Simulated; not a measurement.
# Ti5C2S2N, a composed functional: a self-consistent calculation at fixed positions

Program: an electronic-structure code (development build), plane waves with its own PAW datasets. The cell is a stack of two films. It was generated, and needn't be a real material.

## Input

Lengths are in Å, energies in eV and positions fractional. Keys for the starting density, mixing and convergence are left out.

```yaml
crystal:
  lattice:
    - [3.060495, -0.03201, -0.013138]
    - [1.502526, 2.688866, -0.015811]
    - [-0.062206, -0.050534, 15.004372]
  atoms:
    - { symbol: Ti, position: [0.242099, 0.16144, 0.62051], spin: 1.0 }
    - { symbol: Ti, position: [0.521012, 0.508757, 0.215492], spin: 1.0 }
    - { symbol: Ti, position: [0.224349, 0.127, 0.061664], spin: 1.0 }
    - { symbol: Ti, position: [0.564866, 0.470957, 0.461044], spin: 1.0 }
    - { symbol: C, position: [0.997128, 0.817195, 0.547106] }
    - { symbol: C, position: [0.822208, 0.825267, 0.15394] }
    - { symbol: S, position: [0.618921, 0.390339, 0.769524] }
    - { symbol: S, position: [0.249071, 0.14236, 0.336546] }
    - { symbol: Ti, position: [0.866059, 0.034522, 0.922979], spin: 1.0 }
    - { symbol: "N", position: [0.205131, 0.419802, 0.854004] }
kpoints:
  mp_grid: { grid: [7, 7, 2], shift: [0.5, 0.5, 0.0] }
magnetization:
  spin_polarized: true
scf:
  occupations: { method: gaussian, width: 0.1673 }
hamiltonian:
  pseudopotentials: { kind: paw }
  xc: { exchange: r2scan, correlation: pbesol }
basis:
  ecutwfc: 500
```

## Result

- Free energy: -15254.0119 eV per cell, -1525.4012 eV per atom (its zero depends on the PAW datasets)
- Energy extrapolated to zero smearing: -15253.9803 eV per cell
- Valence electrons: 85
- k-points at the start of the run: 50
- Spin: collinear
- Total spin moment of the cell: about 1.0 μB

Electrons near each atom are the smooth valence density's integral over a sphere (radii in Å: Ti 1.40, C 1.06, S 1.32, N 1.02). The spheres may overlap, only waves up to 11 Å⁻¹ are summed, and the values aren't ionic charges. The spin moments are the program's own, from other spheres that don't overlap.

| Atom | Electrons | Spin moment, μB |
|---|---|---|
| Ti 1 | 11.30 | 0.00 |
| Ti 2 | 11.67 | 0.01 |
| Ti 3 | 11.19 | 0.25 |
| Ti 4 | 11.18 | 0.00 |
| C 5 | 4.08 | 0.00 |
| C 6 | 4.13 | -0.01 |
| S 7 | 5.67 | 0.00 |
| S 8 | 5.63 | 0.00 |
| Ti 9 | 11.48 | 0.30 |
| N 10 | 5.09 | -0.02 |

Long-wave Fourier components of the smooth valence density, as its integral over the cell times exp(-iG·r), in electrons:

| h k l | d, Å | Re | Im |
|---|---|---|---|
| 0 0 1 | 15.004 | 3.05 | -2.60 |
| 0 0 2 | 7.502 | 7.36 | -4.08 |
| 0 0 3 | 5.001 | -8.37 | 8.45 |
| 0 0 4 | 3.751 | -4.32 | 4.56 |
| 0 0 5 | 3.001 | 1.85 | -10.2 |
| 0 1 0 | 2.704 | 0.54 | -13.2 |
| 1 0 0 | 2.687 | -4.42 | -6.37 |
| 0 1 -1 | 2.665 | 4.72 | -7.62 |
| 0 1 1 | 2.658 | 14.2 | 5.10 |
| 1 0 -1 | 2.647 | 5.86 | -7.36 |
| 1 0 1 | 2.643 | 9.81 | 10.1 |
| 1 1 0 | 2.640 | 6.67 | -3.34 |
| 1 1 -1 | 2.605 | 3.07 | 7.94 |
| 1 1 1 | 2.595 | -6.05 | -1.17 |

This state isn't known to be the ground state.
